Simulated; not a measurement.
# NiMn, PBE with spin-orbit coupling: a self-consistent calculation at fixed positions

Program: an electronic-structure code (development build), plane waves with its own PAW datasets. The cell is a known structure type with other elements put in, at an estimated volume, with no exact symmetry. It was generated, and needn't be a real material.

## Input

Lengths are in Å, energies in eV and positions fractional. Keys for the starting density, mixing and convergence are left out.

```yaml
crystal:
  lattice:
    - [2.79499647, 0.01581321, 0.01041887]
    - [-0.09083102, 2.89845894, -0.06458463]
    - [0.03401383, -0.07408811, 2.79785405]
  atoms:
    - { symbol: Ni, position: [0.995540591, 0.029127565, 0.997141165], spin: 1.88, spin_axis: [0.0, 0.0, 1.0] }
    - { symbol: Mn, position: [0.522868792, 0.501708, 0.509308141], spin: 4.23, spin_axis: [1.0, 0.0, 0.0] }
kpoints:
  mp_grid: { grid: [6, 6, 6], shift: [0.5, 0.5, 0.5] }
magnetization:
  noncollinear: true
  spin_orbit: true
scf:
  occupations: { method: methfessel_paxton, width: 0.239 }
hamiltonian:
  pseudopotentials: { kind: paw_fr }
  xc: pbe
basis:
  ecutwfc: 420
```

## Result

The moments were held by a constraint that the input above leaves out: spin_locking {"lock_directions": true}.

- Free energy: -9738.6286 eV per cell, -4869.3143 eV per atom (its zero depends on the PAW datasets)
- Energy extrapolated to zero smearing: -9738.6271 eV per cell
- Valence electrons: 33
- k-points at the start of the run: 216
- Spin: spinor wavefunctions
- Total spin moment of the cell: about (3.2, 0.0, 0.0) μB

Electrons near each atom are the smooth valence density's integral over a sphere (radii in Å: Ni 1.38, Mn 1.40). The spheres may overlap, only waves up to 11 Å⁻¹ are summed, and the values aren't ionic charges. The spin moments are the program's own, under a smooth weight round each atom that overlaps its neighbours', so an atom can show some of a neighbour's spin and they needn't add up to the total.

| Atom | Electrons | Spin moment (x, y, z), μB |
|---|---|---|
| Ni 1 | 18.04 | 0.14, 0.00, 0.00 |
| Mn 2 | 14.77 | 2.95, 0.00, 0.00 |

Long-wave Fourier components of the smooth valence density, as the integral over the cell of the density times exp(-iG·r), in electrons:

| h k l | d, Å | Re | Im |
|---|---|---|---|
| 0 1 0 | 2.896 | 3.00 | -2.34 |
| 0 0 1 | 2.795 | 3.24 | 0.82 |
| 1 0 0 | 2.794 | 3.32 | 1.80 |
| 0 1 -1 | 2.062 | 18.2 | -1.77 |
| 1 -1 0 | 2.036 | 17.9 | 1.21 |
| 1 0 1 | 1.991 | 17.7 | -1.01 |
| 1 1 0 | 1.986 | 17.6 | -2.74 |
| 0 1 1 | 1.964 | 17.4 | -2.20 |
| 1 0 -1 | 1.962 | 17.6 | -0.52 |
| 1 -1 1 | 1.682 | 2.60 | 3.18 |
| 1 1 -1 | 1.637 | 2.58 | -0.91 |
| 1 -1 -1 | 1.612 | 2.52 | 2.04 |
| 1 1 1 | 1.602 | 2.70 | 0.06 |
| 0 2 0 | 1.448 | 11.9 | -2.78 |
